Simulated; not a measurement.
# Si4I2, PBE: a self-consistent calculation at fixed positions

Program: an electronic-structure code (development build), plane waves with its own PAW datasets. The cell is a known structure type with other elements put in, then strained and with its atoms displaced. It was generated, and needn't be a real material.

## Input

Lengths are in Å, energies in eV and positions fractional. Keys for the starting density, mixing and convergence are left out.

```yaml
crystal:
  lattice:
    - [0.029807, 4.623937, 0.064066]
    - [4.420488, 0.029807, 0.01635]
    - [2.198206, 2.221304, -7.244565]
  atoms:
    - { symbol: Si, position: [0.327514, 0.391745, 0.196507] }
    - { symbol: Si, position: [0.201468, 0.694049, 0.648074] }
    - { symbol: Si, position: [0.346268, 0.827029, 0.312241] }
    - { symbol: Si, position: [0.573055, 0.616737, 0.836024] }
    - { symbol: I, position: [0.021036, 0.043471, 0.995453] }
    - { symbol: I, position: [0.719393, 0.206451, 0.484731] }
kpoints:
  mp_grid: { grid: [4, 4, 3], shift: [0.5, 0.5, 0.5] }
magnetization:
  spin_polarized: false
scf:
  occupations: { method: fermi_dirac }
  lower_state_search: "off"
hamiltonian:
  pseudopotentials: { kind: paw }
  xc: pbe
basis:
  ecutwfc: 420
```

## Result

- Free energy: -17565.4202 eV per cell, -2927.5700 eV per atom (its zero depends on the PAW datasets)
- Energy extrapolated to zero smearing: -17565.3743 eV per cell
- Valence electrons: 50
- k-points at the start of the run: 24
- Spin: not polarised

Electrons near each atom are the smooth valence density's integral over a sphere (radii in Å: Si 1.40, I 1.40). The spheres may overlap, only waves up to 11 Å⁻¹ are summed, and the values aren't ionic charges.

| Atom | Electrons |
|---|---|
| Si 1 | 3.18 |
| Si 2 | 3.01 |
| Si 3 | 3.24 |
| Si 4 | 2.90 |
| I 5 | 15.01 |
| I 6 | 15.02 |

Long-wave Fourier components of the smooth valence density, as its integral over the cell times exp(-iG·r), in electrons:

| h k l | d, Å | Re | Im |
|---|---|---|---|
| 0 0 1 | 7.282 | -0.35 | -1.72 |
| 1 0 0 | 4.442 | 6.90 | 6.24 |
| 1 0 1 | 4.370 | 12.7 | -11.0 |
| 0 1 0 | 4.238 | 12.9 | -11.9 |
| 0 1 1 | 4.221 | 4.27 | 5.96 |
| 0 0 2 | 3.641 | 19.5 | 2.88 |
| 1 0 -1 | 3.396 | 13.0 | -12.4 |
| 1 0 2 | 3.301 | 6.66 | 9.58 |
| 0 1 -1 | 3.280 | 9.07 | 7.25 |
| 0 1 2 | 3.257 | 15.4 | -12.2 |
| 1 1 1 | 3.216 | 0.73 | -8.96 |
| 1 -1 0 | 3.174 | -0.20 | 3.33 |
| 1 1 0 | 2.969 | 19.6 | 0.34 |
| 1 -1 -1 | 2.925 | 21.0 | -0.52 |

This state isn't known to be the ground state.
